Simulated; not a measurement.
# BaSnAgSe4, r2SCAN: a self-consistent calculation at fixed positions

Program: an electronic-structure code (development build), plane waves with its own PAW datasets. The cell is a crystal's, with a point defect. It was generated, and needn't be a real material.

## Input

Lengths are in Å, energies in eV and positions fractional. Keys for the starting density, mixing and convergence are left out.

```yaml
crystal:
  lattice:
    - [-3.568879, 3.732832, 4.142265]
    - [3.56681, -3.752146, 4.157871]
    - [3.563307, 3.746859, -4.159637]
  atoms:
    - { symbol: Ba, position: [0.017927, 0.005518, 0.016987] }
    - { symbol: Sn, position: [0.505042, 0.501908, 0.995925] }
    - { symbol: Ag, position: [0.672287, 0.191564, 0.49094] }
    - { symbol: Se, position: [0.546518, 0.547097, 0.421207] }
    - { symbol: Se, position: [0.14508, 0.129544, 0.602086] }
    - { symbol: Se, position: [0.485052, 0.879391, 0.997622] }
    - { symbol: Se, position: [0.874741, 0.488788, 0.004236] }
kpoints:
  mp_grid: { grid: [3, 4, 4], shift: [0.0, 0.5, 0.5] }
magnetization:
  spin_polarized: false
scf:
  occupations: { method: fermi_dirac }
  lower_state_search: "off"
hamiltonian:
  pseudopotentials: { kind: paw }
  xc: r2scan
basis:
  ecutwfc: 500
```

## Result

- Free energy: -41525.5990 eV per cell, -5932.2284 eV per atom (its zero depends on the PAW datasets)
- Energy extrapolated to zero smearing: -41525.5478 eV per cell
- Valence electrons: 107
- k-points at the start of the run: 24
- Spin: not polarised

Electrons near each atom are the smooth valence density's integral over a sphere (radii in Å: Ba 1.40, Sn 1.40, Ag 1.40, Se 1.40). The spheres may overlap, only waves up to 11 Å⁻¹ are summed, and the values aren't ionic charges.

| Atom | Electrons |
|---|---|
| Ba 1 | 7.30 |
| Sn 2 | 12.35 |
| Ag 3 | 17.91 |
| Se 4 | 14.96 |
| Se 5 | 15.01 |
| Se 6 | 15.03 |
| Se 7 | 15.07 |

Long-wave Fourier components of the smooth valence density, as its integral over the cell times exp(-iG·r), in electrons:

| h k l | d, Å | Re | Im |
|---|---|---|---|
| 0 1 -1 | 5.569 | -17.3 | 17.3 |
| 1 0 0 | 5.544 | -21.4 | 15.8 |
| 1 0 -1 | 5.410 | -5.72 | -11.4 |
| 0 1 0 | 5.407 | -6.32 | -12.9 |
| 1 -1 0 | 5.165 | 7.74 | -4.58 |
| 0 0 1 | 5.157 | 5.68 | 0.23 |
| 1 1 -1 | 4.150 | -24.1 | -8.45 |
| 1 -1 1 | 3.740 | -11.0 | 3.75 |
| 1 -1 -1 | 3.565 | -11.5 | -0.53 |
| 0 2 -1 | 3.240 | 23.3 | 41.0 |
| 1 1 -2 | 3.239 | 17.7 | -25.4 |
| 2 0 -1 | 3.231 | 21.6 | 43.4 |
| 1 1 0 | 3.228 | 13.8 | -25.8 |
| 1 -2 1 | 3.082 | 1.64 | 36.5 |

This state isn't known to be the ground state.
